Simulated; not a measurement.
# Cl2, r2SCAN: a self-consistent calculation at fixed positions

Program: an electronic-structure code (development build), plane waves with its own PAW datasets. The system is an isolated atom, molecule or cluster in a periodic box.

## Input

Lengths are in Å, energies in eV and positions fractional. Keys for the starting density, mixing and convergence are left out.

```yaml
crystal:
  lattice:
    - [9.709939, 0.0, 0.0]
    - [0.0, 9.918364, 0.0]
    - [0.0, 0.0, 10.779396]
  atoms:
    - { symbol: Cl, position: [0.471371942, 0.432663939, 0.422676719], spin: 1.0 }
    - { symbol: Cl, position: [0.528628058, 0.567336061, 0.577323281], spin: 0.0 }
kpoints:
  mp_grid: { grid: [1, 1, 1], shift: [0.0, 0.0, 0.0] }
magnetization:
  spin_polarized: true
scf:
  occupations: { method: fermi_dirac }
hamiltonian:
  pseudopotentials: { kind: paw }
  xc: r2scan
basis:
  ecutwfc: 500
total_charge: 1
```

## Result

- Free energy: -2157.3812 eV per cell, -1078.6906 eV per atom (its zero depends on the PAW datasets)
- Energy extrapolated to zero smearing: -2157.3118 eV per cell
- Valence electrons: 13
- k-points at the start of the run: 1
- Spin: collinear
- Total spin moment of the cell: about 1.0 μB

Electrons near each atom are the smooth valence density's integral over a sphere (radii in Å: Cl 1.28). The spheres may overlap, only waves up to 11 Å⁻¹ are summed, and the values aren't ionic charges. The spin moments are the program's own, from other spheres that don't overlap.

| Atom | Electrons | Spin moment, μB |
|---|---|---|
| Cl 1 | 5.74 | 0.35 |
| Cl 2 | 5.74 | 0.35 |

Long-wave Fourier components of the smooth valence density, as its integral over the cell times exp(-iG·r), in electrons:

| h k l | d, Å | Re | Im |
|---|---|---|---|
| 0 0 1 | 10.779 | -11.0 | 0.00 |
| 0 1 0 | 9.918 | -11.2 | 0.00 |
| 1 0 0 | 9.710 | -12.0 | 0.00 |
| 0 1 1 | 7.299 | 7.32 | 0.00 |
| 0 1 -1 | 7.299 | 11.5 | 0.00 |
| 1 0 1 | 7.215 | 9.19 | 0.00 |
| 1 0 -1 | 7.215 | 11.0 | 0.00 |
| 1 1 0 | 6.939 | 9.50 | 0.00 |
| 1 -1 0 | 6.939 | 11.1 | 0.00 |
| 1 1 1 | 5.834 | -5.27 | 0.00 |
| 1 1 -1 | 5.834 | -10.7 | 0.00 |
| 1 -1 1 | 5.834 | -10.5 | 0.00 |
| 1 -1 -1 | 5.834 | -8.20 | 0.00 |
| 0 0 2 | 5.390 | 6.12 | 0.00 |

This state isn't known to be the ground state.
